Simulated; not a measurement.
# B2Cu4Se8Cd2, PBE: a self-consistent calculation at fixed positions

Program: an electronic-structure code (development build), plane waves with its own PAW datasets. The cell is a slab in vacuum. It was generated, and needn't be a real material.

## Input

Lengths are in Å, energies in eV and positions fractional. Keys for the starting density, mixing and convergence are left out.

```yaml
crystal:
  lattice:
    - [5.812598, 0.0, 0.0]
    - [0.250768, -5.706183, 0.0]
    - [0.0, 0.0, 28.54660422]
  atoms:
    - { symbol: B, position: [0.971166, 0.994065, 0.48391366] }
    - { symbol: B, position: [0.442212, 0.429911, 0.66450219] }
    - { symbol: Cu, position: [0.92673, 0.413412, 0.38176866] }
    - { symbol: Cu, position: [0.559146, 0.942971, 0.57796158] }
    - { symbol: Cu, position: [0.408025, 0.931336, 0.39629296] }
    - { symbol: Cu, position: [0.003686, 0.440438, 0.5756429] }
    - { symbol: Se, position: [0.709714, 0.673154, 0.42749081] }
    - { symbol: Se, position: [0.252453, 0.252798, 0.62309138] }
    - { symbol: Se, position: [0.18921, 0.69414, 0.33057937] }
    - { symbol: Se, position: [0.785766, 0.171665, 0.52912497] }
    - { symbol: Se, position: [0.190169, 0.181463, 0.42190494] }
    - { symbol: Se, position: [0.779483, 0.717333, 0.61393219] }
    - { symbol: Se, position: [0.681253, 0.225589, 0.33699503] }
    - { symbol: Se, position: [0.226767, 0.7406, 0.52892987] }
    - { symbol: Cd, position: [0.450097, 0.448263, 0.47657257] }
    - { symbol: Cd, position: [0.029273, 0.026195, 0.66942064] }
kpoints:
  mp_grid: { grid: [3, 3, 1], shift: [0.5, 0.0, 0.0] }
magnetization:
  spin_polarized: false
scf:
  occupations: { method: fermi_dirac }
hamiltonian:
  pseudopotentials: { kind: paw }
  xc: pbe
basis:
  ecutwfc: 420
efield:
  axis: 3
  dipole_correction: true
  amplitude: -0.159
```

## Result

- Free energy: -87065.9499 eV per cell, -5441.6219 eV per atom (its zero depends on the PAW datasets)
- Energy extrapolated to zero smearing: -87065.7431 eV per cell
- Valence electrons: 250
- k-points at the start of the run: 5
- Spin: not polarised

Electrons near each atom are the smooth valence density's integral over a sphere (radii in Å: B 1.15, Cu 1.40, Se 1.40, Cd 1.40). The spheres may overlap, only waves up to 11 Å⁻¹ are summed, and the values aren't ionic charges.

| Atom | Electrons |
|---|---|
| B 1 | 2.39 |
| B 2 | 2.32 |
| Cu 3 | 18.76 |
| Cu 4 | 18.81 |
| Cu 5 | 18.81 |
| Cu 6 | 18.77 |
| Se 7 | 15.03 |
| Se 8 | 15.46 |
| Se 9 | 14.61 |
| Se 10 | 15.24 |
| Se 11 | 15.37 |
| Se 12 | 15.27 |
| Se 13 | 14.74 |
| Se 14 | 14.97 |
| Cd 15 | 18.80 |
| Cd 16 | 18.72 |

Long-wave Fourier components of the smooth valence density, as its integral over the cell times exp(-iG·r), in electrons:

| h k l | d, Å | Re | Im |
|---|---|---|---|
| 0 0 1 | 28.547 | -195 | -4.67 |
| 0 0 2 | 14.273 | 72.3 | 3.29 |
| 0 0 3 | 9.515 | 34.1 | 4.55 |
| 0 0 4 | 7.137 | -68.8 | -13.4 |
| 1 0 0 | 5.807 | 11.3 | -4.93 |
| 0 0 5 | 5.709 | 44.3 | 17.1 |
| 0 1 0 | 5.706 | 1.03 | -10.8 |
| 1 0 1 | 5.691 | -2.41 | 18.3 |
| 1 0 -1 | 5.691 | -1.28 | -13.7 |
| 0 1 1 | 5.596 | 4.29 | 24.7 |
| 0 1 -1 | 5.596 | 3.40 | -10.4 |
| 1 0 2 | 5.379 | -13.1 | -17.3 |
| 1 0 -2 | 5.379 | -21.0 | 21.7 |
| 0 1 2 | 5.298 | -10.7 | -17.5 |

This state isn't known to be the ground state.
